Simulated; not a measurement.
# Yb2S6La2, PBE: a self-consistent calculation at fixed positions

Program: an electronic-structure code (development build), plane waves with its own PAW datasets. The cell is strained, with displaced atoms. It was generated, and needn't be a real material.

## Input

Lengths are in Å, energies in eV and positions fractional. Keys for the starting density, mixing and convergence are left out.

```yaml
crystal:
  lattice:
    - [4.269839, -0.020669, -0.043084]
    - [2.16819, -6.291025, -0.183838]
    - [0.104465, -0.244471, -9.249434]
  atoms:
    - { symbol: Yb, position: [0.996753, 0.028667, 0.999097], spin: 1.0 }
    - { symbol: Yb, position: [0.039298, 0.994758, 0.481884], spin: 1.0 }
    - { symbol: S, position: [0.394587, 0.282189, 0.929241] }
    - { symbol: S, position: [0.663734, 0.729634, 0.453757] }
    - { symbol: S, position: [0.618699, 0.708943, 0.069723] }
    - { symbol: S, position: [0.252558, 0.29028, 0.580154] }
    - { symbol: S, position: [0.088859, 0.798168, 0.739729] }
    - { symbol: S, position: [0.968026, 0.188165, 0.2392] }
    - { symbol: La, position: [0.8109, 0.447592, 0.763115] }
    - { symbol: La, position: [0.220901, 0.486267, 0.25934] }
kpoints:
  mp_grid: { grid: [5, 3, 2], shift: [0.0, 0.0, 0.0] }
magnetization:
  spin_polarized: true
scf:
  occupations: { method: fermi_dirac }
hamiltonian:
  pseudopotentials: { kind: paw }
  xc: pbe
basis:
  ecutwfc: 420
```

## Result

- Free energy: -45519.4917 eV per cell, -4551.9492 eV per atom (its zero depends on the PAW datasets)
- Energy extrapolated to zero smearing: -45519.2814 eV per cell
- Valence electrons: 106
- k-points at the start of the run: 16
- Spin: collinear
- Total spin moment of the cell: about 1.0 μB

Electrons near each atom are the smooth valence density's integral over a sphere (radii in Å: Yb 1.40, S 1.32, La 1.40). The spheres may overlap, only waves up to 11 Å⁻¹ are summed, and the values aren't ionic charges. The spin moments are the program's own, from other spheres that don't overlap.

| Atom | Electrons | Spin moment, μB |
|---|---|---|
| Yb 1 | 22.04 | 0.35 |
| Yb 2 | 22.09 | 0.42 |
| S 3 | 5.44 | 0.01 |
| S 4 | 5.29 | 0.03 |
| S 5 | 5.24 | 0.02 |
| S 6 | 5.43 | 0.02 |
| S 7 | 5.29 | 0.05 |
| S 8 | 5.58 | 0.01 |
| La 9 | 8.28 | 0.00 |
| La 10 | 8.16 | 0.00 |

Long-wave Fourier components of the smooth valence density, as its integral over the cell times exp(-iG·r), in electrons:

| h k l | d, Å | Re | Im |
|---|---|---|---|
| 0 0 1 | 9.239 | 0.25 | -1.28 |
| 0 1 0 | 6.274 | 25.6 | -6.28 |
| 0 1 1 | 5.321 | -0.22 | -8.18 |
| 0 1 -1 | 5.069 | -1.07 | -3.05 |
| 0 0 2 | 4.619 | 28.5 | 4.16 |
| 1 1 0 | 4.053 | 29.8 | -9.43 |
| 1 0 0 | 4.030 | 39.6 | -6.19 |
| 0 1 2 | 3.816 | 43.2 | 3.79 |
| 1 1 1 | 3.763 | 4.11 | 0.37 |
| 1 0 1 | 3.698 | -5.91 | 5.20 |
| 1 0 -1 | 3.690 | 1.06 | 7.11 |
| 1 1 -1 | 3.662 | 2.29 | 2.14 |
| 0 1 -2 | 3.631 | 40.5 | -2.70 |
| 0 2 0 | 3.137 | 25.4 | -1.40 |

This state isn't known to be the ground state.
